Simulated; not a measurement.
# Pd2F4, PBE with spin-orbit coupling: a self-consistent calculation at fixed positions

Program: an electronic-structure code (development build), plane waves with its own PAW datasets. The cell matches entry 2310524 of the Crystallography Open Database, at 1.028 times its volume per atom.

## Input

Lengths are in Å, energies in eV and positions fractional. Keys for the starting density, mixing and convergence are left out.

```yaml
crystal:
  lattice:
    - [5.00148669, 0.0, 0.0]
    - [0.0, 5.00148669, 0.0]
    - [0.0, 0.0, 3.4201046]
  atoms:
    - { symbol: Pd, position: [0.0, 0.0, 0.0], spin: 1, spin_axis: [-0.48826, 0.87269, -0.00297] }
    - { symbol: Pd, position: [0.5, 0.5, 0.5], spin: 1, spin_axis: [-0.48826, 0.87269, -0.00297] }
    - { symbol: F, position: [0.31, 0.31, 0.0] }
    - { symbol: F, position: [0.19, 0.81, 0.5] }
    - { symbol: F, position: [0.69, 0.69, 0.0] }
    - { symbol: F, position: [0.81, 0.19, 0.5] }
kpoints:
  mp_grid: { grid: [4, 4, 5], shift: [0.0, 0.0, 0.0] }
magnetization:
  noncollinear: true
  spin_orbit: true
scf:
  occupations: { method: fermi_dirac }
hamiltonian:
  pseudopotentials: { kind: paw_fr }
  xc: pbe
basis:
  ecutwfc: 420
```

## Result

- Free energy: -17178.8723 eV per cell, -2863.1454 eV per atom (its zero depends on the PAW datasets)
- Energy extrapolated to zero smearing: -17178.8516 eV per cell
- Valence electrons: 64
- k-points at the start of the run: 42
- Spin: spinor wavefunctions
- Total spin moment of the cell: about (0.0, 0.0, 0.0) μB

Electrons near each atom are the smooth valence density's integral over a sphere (radii in Å: Pd 1.40, F 0.96). The spheres may overlap, only waves up to 11 Å⁻¹ are summed, and the values aren't ionic charges. The spin moments are the program's own, under a smooth weight round each atom that overlaps its neighbours', so an atom can show some of a neighbour's spin and they needn't add up to the total.

| Atom | Electrons | Spin moment (x, y, z), μB |
|---|---|---|
| Pd 1 | 16.94 | 0.27, -1.03, 0.00 |
| Pd 2 | 16.94 | -0.28, 1.03, 0.00 |
| F 3 | 6.66 | -0.03, 0.10, 0.00 |
| F 4 | 6.66 | 0.03, -0.10, 0.00 |
| F 5 | 6.66 | -0.03, 0.10, 0.00 |
| F 6 | 6.66 | 0.03, -0.10, 0.00 |

Long-wave Fourier components of the smooth valence density, as its integral over the cell times exp(-iG·r), in electrons:

| h k l | d, Å | Re | Im |
|---|---|---|---|
| 1 1 0 | 3.537 | 28.8 | 0.00 |
| 1 -1 0 | 3.537 | 28.8 | 0.00 |
| 0 1 1 | 2.823 | 14.3 | 0.00 |
| 0 1 -1 | 2.823 | 14.3 | 0.00 |
| 1 0 1 | 2.823 | 14.3 | 0.00 |
| 1 0 -1 | 2.823 | 14.3 | 0.00 |
| 0 2 0 | 2.501 | 5.56 | 0.00 |
| 2 0 0 | 2.501 | 5.56 | 0.00 |
| 1 1 1 | 2.458 | -16.5 | 0.00 |
| 1 1 -1 | 2.458 | -16.5 | 0.00 |
| 1 -1 1 | 2.458 | 16.5 | 0.00 |
| 1 -1 -1 | 2.458 | 16.5 | 0.00 |
| 1 2 0 | 2.237 | 11.3 | 0.00 |
| 1 -2 0 | 2.237 | -11.3 | 0.00 |

This state isn't known to be the ground state.
